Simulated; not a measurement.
# Ga8N9, r2SCAN: a self-consistent calculation at fixed positions

Program: an electronic-structure code (development build), plane waves with its own PAW datasets. The cell is a slab in vacuum. It was generated, and needn't be a real material.

## Input

Lengths are in Å, energies in eV and positions fractional. Keys for the starting density, mixing and convergence are left out.

```yaml
crystal:
  lattice:
    - [9.68469745, 0.0, 0.0]
    - [-4.84234872, 8.38719402, 0.0]
    - [0.0, 0.0, 12.0]
  atoms:
    - { symbol: Ga, position: [0.0, 0.333333333, 0.5] }
    - { symbol: Ga, position: [0.0, 0.666666667, 0.5] }
    - { symbol: Ga, position: [0.333333333, 0.0, 0.5] }
    - { symbol: Ga, position: [0.333333333, 0.333333333, 0.5] }
    - { symbol: Ga, position: [0.333333333, 0.666666667, 0.5] }
    - { symbol: Ga, position: [0.666666667, 0.0, 0.5] }
    - { symbol: Ga, position: [0.666666667, 0.333333333, 0.5] }
    - { symbol: Ga, position: [0.666666667, 0.666666667, 0.5] }
    - { symbol: "N", position: [0.113471195, 0.226942389, 0.5], spin: 1.0 }
    - { symbol: "N", position: [0.111111111, 0.555555556, 0.5] }
    - { symbol: "N", position: [0.113471195, 0.886528805, 0.5], spin: 1.0 }
    - { symbol: "N", position: [0.444444444, 0.222222222, 0.5] }
    - { symbol: "N", position: [0.444444444, 0.555555556, 0.5] }
    - { symbol: "N", position: [0.444444444, 0.888888889, 0.5] }
    - { symbol: "N", position: [0.777777778, 0.222222222, 0.5] }
    - { symbol: "N", position: [0.777777778, 0.555555556, 0.5] }
    - { symbol: "N", position: [0.773057611, 0.886528805, 0.5], spin: 1.0 }
kpoints:
  mp_grid: { grid: [2, 2, 1], shift: [0.0, 0.0, 0.0] }
magnetization:
  spin_polarized: true
scf:
  occupations: { method: gaussian, width: 0.016 }
hamiltonian:
  pseudopotentials: { kind: paw }
  xc: r2scan
basis:
  ecutwfc: 500
```

## Result

- Free energy: -33780.6288 eV per cell, -1987.0958 eV per atom (its zero depends on the PAW datasets)
- Energy extrapolated to zero smearing: -33780.6288 eV per cell
- Valence electrons: 149
- k-points at the start of the run: 4 (the crystal's symmetry wasn't imposed)
- Spin: collinear
- Total spin moment of the cell: about 3.0 μB

Electrons near each atom are the smooth valence density's integral over a sphere (radii in Å: Ga 1.40, N 1.02). The spheres may overlap, only waves up to 11 Å⁻¹ are summed, and the values aren't ionic charges. The spin moments are the program's own, from other spheres that don't overlap.

| Atom | Electrons | Spin moment, μB |
|---|---|---|
| Ga 1 | 12.90 | 0.01 |
| Ga 2 | 12.88 | 0.01 |
| Ga 3 | 12.88 | 0.01 |
| Ga 4 | 12.90 | 0.01 |
| Ga 5 | 12.86 | 0.00 |
| Ga 6 | 12.88 | 0.01 |
| Ga 7 | 12.87 | 0.00 |
| Ga 8 | 12.88 | 0.01 |
| N 9 | 4.72 | 0.68 |
| N 10 | 5.00 | 0.08 |
| N 11 | 4.72 | 0.60 |
| N 12 | 5.01 | 0.02 |
| N 13 | 5.00 | 0.08 |
| N 14 | 5.00 | 0.08 |
| N 15 | 5.01 | 0.02 |
| N 16 | 5.01 | 0.00 |
| N 17 | 4.72 | 0.60 |

Long-wave Fourier components of the smooth valence density, as its integral over the cell times exp(-iG·r), in electrons:

| h k l | d, Å | Re | Im |
|---|---|---|---|
| 0 0 1 | 12.000 | -145 | 0.00 |
| 1 0 0 | 8.387 | -12.3 | 0.02 |
| 0 1 0 | 8.387 | -12.2 | 0.20 |
| 1 -1 0 | 8.387 | -12.3 | -0.02 |
| 1 0 1 | 6.875 | 12.0 | 0.01 |
| 1 0 -1 | 6.875 | 12.0 | 0.01 |
| 0 1 1 | 6.875 | 12.0 | -0.14 |
| 0 1 -1 | 6.875 | 12.0 | -0.14 |
| 1 -1 1 | 6.875 | 12.0 | -0.01 |
| 1 -1 -1 | 6.875 | 12.0 | -0.01 |
| 0 0 2 | 6.000 | 134 | 0.00 |
| 1 0 2 | 4.880 | -11.3 | -0.07 |
| 1 0 -2 | 4.880 | -11.3 | -0.07 |
| 0 1 2 | 4.880 | -11.3 | 0.00 |

This state isn't known to be the ground state.
